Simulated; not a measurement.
# Sc2Ni4, PBE: a self-consistent calculation at fixed positions

Program: an electronic-structure code (development build), plane waves with its own PAW datasets. The cell is a known structure type with other elements put in, then strained and with its atoms displaced. It was generated, and needn't be a real material.

## Input

Lengths are in Å, energies in eV and positions fractional. Keys for the starting density, mixing and convergence are left out.

```yaml
crystal:
  lattice:
    - [0.124992, 3.59251, 3.554478]
    - [3.61789, -0.002866, 3.682336]
    - [3.454815, 3.557293, 0.160208]
  atoms:
    - { symbol: Sc, position: [0.991468, 0.024841, 0.021542] }
    - { symbol: Sc, position: [0.286789, 0.222824, 0.270188] }
    - { symbol: Ni, position: [0.619091, 0.5841, 0.64932] }
    - { symbol: Ni, position: [0.125921, 0.615997, 0.632068] }
    - { symbol: Ni, position: [0.659758, 0.609691, 0.083217] }
    - { symbol: Ni, position: [0.68085, 0.081801, 0.594675] }
kpoints:
  mp_grid: { grid: [5, 4, 5], shift: [0.0, 0.0, 0.0] }
magnetization:
  spin_polarized: false
scf:
  occupations: { method: fermi_dirac, width: 0.1043 }
  lower_state_search: "off"
hamiltonian:
  pseudopotentials: { kind: paw }
  xc: pbe
basis:
  ecutwfc: 420
```

## Result

- Free energy: -27632.7729 eV per cell, -4605.4622 eV per atom (its zero depends on the PAW datasets)
- Energy extrapolated to zero smearing: -27632.6843 eV per cell
- Valence electrons: 94
- k-points at the start of the run: 51
- Spin: not polarised

Electrons near each atom are the smooth valence density's integral over a sphere (radii in Å: Sc 1.40, Ni 1.38). The spheres may overlap, only waves up to 11 Å⁻¹ are summed, and the values aren't ionic charges.

| Atom | Electrons |
|---|---|
| Sc 1 | 9.66 |
| Sc 2 | 9.58 |
| Ni 3 | 17.74 |
| Ni 4 | 17.86 |
| Ni 5 | 17.89 |
| Ni 6 | 17.83 |

Long-wave Fourier components of the smooth valence density, as the integral over the cell of the density times exp(-iG·r), in electrons:

| h k l | d, Å | Re | Im |
|---|---|---|---|
| 0 1 0 | 4.188 | -14.2 | 11.2 |
| 1 1 1 | 4.183 | -11.3 | -17.2 |
| 1 0 0 | 3.986 | -9.09 | 19.1 |
| 0 0 1 | 3.933 | -12.0 | 15.7 |
| 1 0 1 | 3.576 | -3.51 | 2.20 |
| 1 1 0 | 3.529 | 2.90 | 0.38 |
| 0 1 1 | 3.465 | -10.2 | -4.73 |
| 1 2 1 | 2.581 | 12.0 | -8.04 |
| 2 1 1 | 2.524 | 9.92 | -9.26 |
| 1 -1 0 | 2.503 | 11.5 | 0.48 |
| 0 1 -1 | 2.500 | 9.45 | 8.65 |
| 1 1 2 | 2.474 | 10.3 | -5.00 |
| 1 0 -1 | 2.377 | 9.31 | 1.59 |
| 2 2 1 | 2.181 | 22.2 | -17.1 |

This state isn't known to be the ground state. Spin polarisation was switched off, and a magnetic state may lie much lower.
